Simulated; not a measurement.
# ZrRb2Cl6, PBE: a self-consistent calculation at fixed positions

Program: an electronic-structure code (development build), plane waves with its own PAW datasets. The cell is strained, with displaced atoms. It was generated, and needn't be a real material. It carries a charge of +2 e.

## Input

Lengths are in Å, energies in eV and positions fractional. Keys for the starting density, mixing and convergence are left out.

```yaml
crystal:
  lattice:
    - [-0.194778, 5.247872, 5.036003]
    - [5.043919, -0.171762, 5.012987]
    - [4.949229, 5.130166, -0.077072]
  atoms:
    - { symbol: Zr, position: [0.029205, 0.020696, 0.007242] }
    - { symbol: Rb, position: [0.244529, 0.271024, 0.269845] }
    - { symbol: Rb, position: [0.748616, 0.748636, 0.730587] }
    - { symbol: Cl, position: [0.713254, 0.267734, 0.24286] }
    - { symbol: Cl, position: [0.242191, 0.714215, 0.220205] }
    - { symbol: Cl, position: [0.272103, 0.704153, 0.796057] }
    - { symbol: Cl, position: [0.76284, 0.298587, 0.690693] }
    - { symbol: Cl, position: [0.241561, 0.245408, 0.770103] }
    - { symbol: Cl, position: [0.715628, 0.773257, 0.241884] }
kpoints:
  mp_grid: { grid: [3, 3, 3], shift: [0.0, 0.0, 0.0] }
magnetization:
  spin_polarized: false
scf:
  occupations: { method: tetrahedron }
  lower_state_search: "off"
hamiltonian:
  pseudopotentials: { kind: paw }
  xc: pbe
total_charge: 2
basis:
  ecutwfc: 420
```

## Result

- Free energy: -17215.0317 eV per cell, -1912.7813 eV per atom (its zero depends on the PAW datasets)
- Valence electrons: 70
- k-points at the start of the run: 14
- Spin: not polarised

Electrons near each atom are the smooth valence density's integral over a sphere (radii in Å: Zr 1.40, Rb 1.40, Cl 1.28). The spheres may overlap, only waves up to 11 Å⁻¹ are summed, and the values aren't ionic charges.

| Atom | Electrons |
|---|---|
| Zr 1 | 9.86 |
| Rb 2 | 7.43 |
| Rb 3 | 7.41 |
| Cl 4 | 6.06 |
| Cl 5 | 6.15 |
| Cl 6 | 5.99 |
| Cl 7 | 5.94 |
| Cl 8 | 6.24 |
| Cl 9 | 5.94 |

Long-wave Fourier components of the smooth valence density, as the integral over the cell of the density times exp(-iG·r), in electrons:

| h k l | d, Å | Re | Im |
|---|---|---|---|
| 1 0 0 | 6.063 | 7.12 | -1.92 |
| 0 1 0 | 6.024 | 3.97 | -1.31 |
| 0 0 1 | 5.886 | 9.57 | -0.97 |
| 1 1 1 | 5.767 | 14.7 | -2.76 |
| 1 0 1 | 5.268 | 6.07 | -4.97 |
| 0 1 1 | 5.087 | 6.26 | 1.17 |
| 1 1 0 | 5.062 | 5.50 | -2.17 |
| 1 -1 0 | 3.767 | 9.16 | 2.28 |
| 0 1 -1 | 3.671 | 8.87 | 3.24 |
| 2 1 1 | 3.630 | 7.83 | -6.60 |
| 1 0 -1 | 3.625 | 8.17 | -6.21 |
| 1 1 2 | 3.561 | 8.98 | -6.39 |
| 1 2 1 | 3.553 | 6.15 | -3.62 |
| 1 -1 1 | 3.209 | 5.85 | 0.98 |

This state isn't known to be the ground state.
